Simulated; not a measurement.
# La, RPBE: a self-consistent calculation at fixed positions

Program: an electronic-structure code (development build), plane waves with its own PAW datasets. The cell is a known structure type with other elements put in, at an estimated volume. It was generated, and needn't be a real material.

## Input

Lengths are in Å, energies in eV and positions fractional. Keys for the starting density, mixing and convergence are left out.

```yaml
crystal:
  lattice:
    - [-2.439603, 2.439603, 2.439603]
    - [2.439603, -2.439603, 2.439603]
    - [2.439603, 2.439603, -2.439603]
  atoms:
    - { symbol: La, position: [0.0, 0.0, 0.0] }
kpoints:
  mp_grid: { grid: [5, 5, 5], shift: [0.0, 0.0, 0.0] }
magnetization:
  spin_polarized: false
scf:
  occupations: { method: gaussian, width: 0.0819 }
  lower_state_search: "off"
hamiltonian:
  pseudopotentials: { kind: paw }
  xc: rpbe
basis:
  ecutwfc: 420
```

## Result

- Free energy: -6259.2405 eV per cell, -6259.2405 eV per atom (its zero depends on the PAW datasets)
- Energy extrapolated to zero smearing: -6259.2311 eV per cell
- Valence electrons: 11
- k-points at the start of the run: 10
- Spin: not polarised

Electrons near each atom are the smooth valence density's integral over a sphere (radii in Å: La 1.40). The spheres may overlap, only waves up to 11 Å⁻¹ are summed, and the values aren't ionic charges.

| Atom | Electrons |
|---|---|
| La 1 | 8.06 |

Long-wave Fourier components of the smooth valence density, as its integral over the cell times exp(-iG·r), in electrons:

| h k l | d, Å | Re | Im |
|---|---|---|---|
| 0 0 1 | 3.450 | 4.80 | 0.00 |
| 0 1 0 | 3.450 | 4.80 | 0.00 |
| 0 1 -1 | 3.450 | 4.80 | 0.00 |
| 1 0 0 | 3.450 | 4.80 | 0.00 |
| 1 0 -1 | 3.450 | 4.80 | 0.00 |
| 1 -1 0 | 3.450 | 4.80 | 0.00 |
| 1 1 -1 | 2.440 | 2.78 | 0.00 |
| 1 -1 1 | 2.440 | 2.78 | 0.00 |
| 1 -1 -1 | 2.440 | 2.78 | 0.00 |
| 0 1 1 | 1.992 | 1.44 | 0.00 |
| 0 1 -2 | 1.992 | 1.44 | 0.00 |
| 0 2 -1 | 1.992 | 1.44 | 0.00 |
| 1 0 1 | 1.992 | 1.44 | 0.00 |
| 1 0 -2 | 1.992 | 1.44 | 0.00 |

This state isn't known to be the ground state.
